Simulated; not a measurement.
# Re2O4, PBEsol +U: a self-consistent calculation at fixed positions

Program: an electronic-structure code (development build), plane waves with its own PAW datasets. The cell is a known structure type with other elements put in, at an estimated volume. It was generated, and needn't be a real material.

## Input

Lengths are in Å, energies in eV and positions fractional. Keys for the starting density, mixing and convergence are left out.

```yaml
crystal:
  lattice:
    - [4.64380341, 0.0, 0.0]
    - [0.0, 4.64380341, 0.0]
    - [0.0, 0.0, 3.05261196]
  atoms:
    - { symbol: Re, position: [0.0, 0.0, 0.0], spin: 3.0 }
    - { symbol: Re, position: [0.5, 0.5, 0.5], spin: 3.0 }
    - { symbol: O, position: [0.304, 0.304, 0.0] }
    - { symbol: O, position: [0.696, 0.696, 0.0] }
    - { symbol: O, position: [0.804, 0.196, 0.5] }
    - { symbol: O, position: [0.196, 0.804, 0.5] }
kpoints:
  mp_grid: { grid: [4, 4, 6], shift: [0.5, 0.5, 0.0] }
magnetization:
  spin_polarized: true
scf:
  occupations: { method: fermi_dirac }
hamiltonian:
  pseudopotentials: { kind: paw }
  xc: pbesol
  hubbard:
    projectors: all-electron-ortho-atomic
    sites: [{ species: Re, l: d, u_eff: 1.33 }]
basis:
  ecutwfc: 420
```

## Result

- Free energy: -23712.7616 eV per cell, -3952.1269 eV per atom (its zero depends on the PAW datasets)
- Energy extrapolated to zero smearing: -23712.7310 eV per cell
- Valence electrons: 54
- k-points at the start of the run: 48 (the crystal's symmetry wasn't imposed)
- Spin: collinear
- Total spin moment of the cell: about 0.0 μB

Electrons near each atom are the smooth valence density's integral over a sphere (radii in Å: Re 1.40, O 0.95). The spheres may overlap, only waves up to 11 Å⁻¹ are summed, and the values aren't ionic charges. The spin moments are the program's own, from other spheres that don't overlap.

| Atom | Electrons | Spin moment, μB |
|---|---|---|
| Re 1 | 14.23 | -1.05 |
| Re 2 | 14.23 | 1.05 |
| O 3 | 5.81 | 0.05 |
| O 4 | 5.81 | 0.05 |
| O 5 | 5.81 | -0.05 |
| O 6 | 5.81 | -0.05 |

Long-wave Fourier components of the smooth valence density, as its integral over the cell times exp(-iG·r), in electrons:

| h k l | d, Å | Re | Im |
|---|---|---|---|
| 1 1 0 | 3.284 | 19.7 | 0.00 |
| 1 -1 0 | 3.284 | 19.7 | 0.00 |
| 0 1 1 | 2.551 | 8.26 | 0.00 |
| 0 1 -1 | 2.551 | 8.26 | 0.00 |
| 1 0 1 | 2.551 | 8.26 | 0.00 |
| 1 0 -1 | 2.551 | 8.26 | 0.00 |
| 0 2 0 | 2.322 | 0.72 | 0.00 |
| 2 0 0 | 2.322 | 0.72 | 0.00 |
| 1 1 1 | 2.236 | -12.2 | 0.00 |
| 1 1 -1 | 2.236 | -12.2 | 0.00 |
| 1 -1 1 | 2.236 | 12.2 | 0.00 |
| 1 -1 -1 | 2.236 | 12.2 | 0.00 |
| 1 2 0 | 2.077 | 7.52 | 0.00 |
| 1 -2 0 | 2.077 | -7.53 | 0.00 |

This state isn't known to be the ground state.
